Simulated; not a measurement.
# Ni2Ce2Sn2, r2SCAN: a self-consistent calculation at fixed positions

Program: an electronic-structure code (development build), plane waves with its own PAW datasets. The cell is a known structure type with other elements put in, at an estimated volume. It was generated, and needn't be a real material.

## Input

Lengths are in Å, energies in eV and positions fractional. Keys for the starting density, mixing and convergence are left out.

```yaml
crystal:
  lattice:
    - [2.260861, 3.915922, 0.0]
    - [-2.260861, 3.915922, 0.0]
    - [0.0, 0.0, 7.75984]
  atoms:
    - { symbol: Ni, position: [0.3333, 0.3334, 0.25] }
    - { symbol: Ni, position: [0.6666, 0.6667, 0.75] }
    - { symbol: Ce, position: [0.0, 0.0, 0.0] }
    - { symbol: Ce, position: [0.0, 0.0, 0.5] }
    - { symbol: Sn, position: [0.3333, 0.3334, 0.75] }
    - { symbol: Sn, position: [0.6666, 0.6667, 0.25] }
kpoints:
  mp_grid: { grid: [5, 5, 3], shift: [0.0, 0.0, 0.5] }
magnetization:
  spin_polarized: false
scf:
  occupations: { method: fermi_dirac }
  lower_state_search: standard
hamiltonian:
  pseudopotentials: { kind: paw }
  xc: r2scan
basis:
  ecutwfc: 500
```

## Result

- Free energy: -36950.5262 eV per cell, -6158.4210 eV per atom (its zero depends on the PAW datasets)
- Energy extrapolated to zero smearing: -36950.3712 eV per cell
- Valence electrons: 88
- k-points at the start of the run: 18
- Spin: not polarised

Electrons near each atom are the smooth valence density's integral over a sphere (radii in Å: Ni 1.38, Ce 1.40, Sn 1.40). The spheres may overlap, only waves up to 11 Å⁻¹ are summed, and the values aren't ionic charges.

| Atom | Electrons |
|---|---|
| Ni 1 | 17.55 |
| Ni 2 | 17.55 |
| Ce 3 | 9.28 |
| Ce 4 | 9.28 |
| Sn 5 | 12.52 |
| Sn 6 | 12.52 |

Long-wave Fourier components of the smooth valence density, as the integral over the cell of the density times exp(-iG·r), in electrons:

| h k l | d, Å | Re | Im |
|---|---|---|---|
| 0 1 0 | 3.916 | -12.2 | 0.01 |
| 1 0 0 | 3.916 | -12.2 | -0.01 |
| 1 1 0 | 3.916 | -12.2 | 0.00 |
| 0 0 2 | 3.880 | -37.2 | 0.00 |
| 0 1 1 | 3.496 | -9.25 | 0.00 |
| 0 1 -1 | 3.496 | 9.25 | 0.00 |
| 1 0 1 | 3.496 | -9.25 | 0.00 |
| 1 0 -1 | 3.496 | 9.25 | 0.00 |
| 1 1 1 | 3.496 | 9.26 | 0.00 |
| 1 1 -1 | 3.496 | -9.26 | 0.00 |
| 0 1 2 | 2.756 | 28.3 | -0.01 |
| 0 1 -2 | 2.756 | 28.3 | -0.01 |
| 1 0 2 | 2.756 | 28.3 | 0.01 |
| 1 0 -2 | 2.756 | 28.3 | 0.01 |

This state isn't known to be the ground state. Spin polarisation was switched off, and a magnetic state may lie much lower.
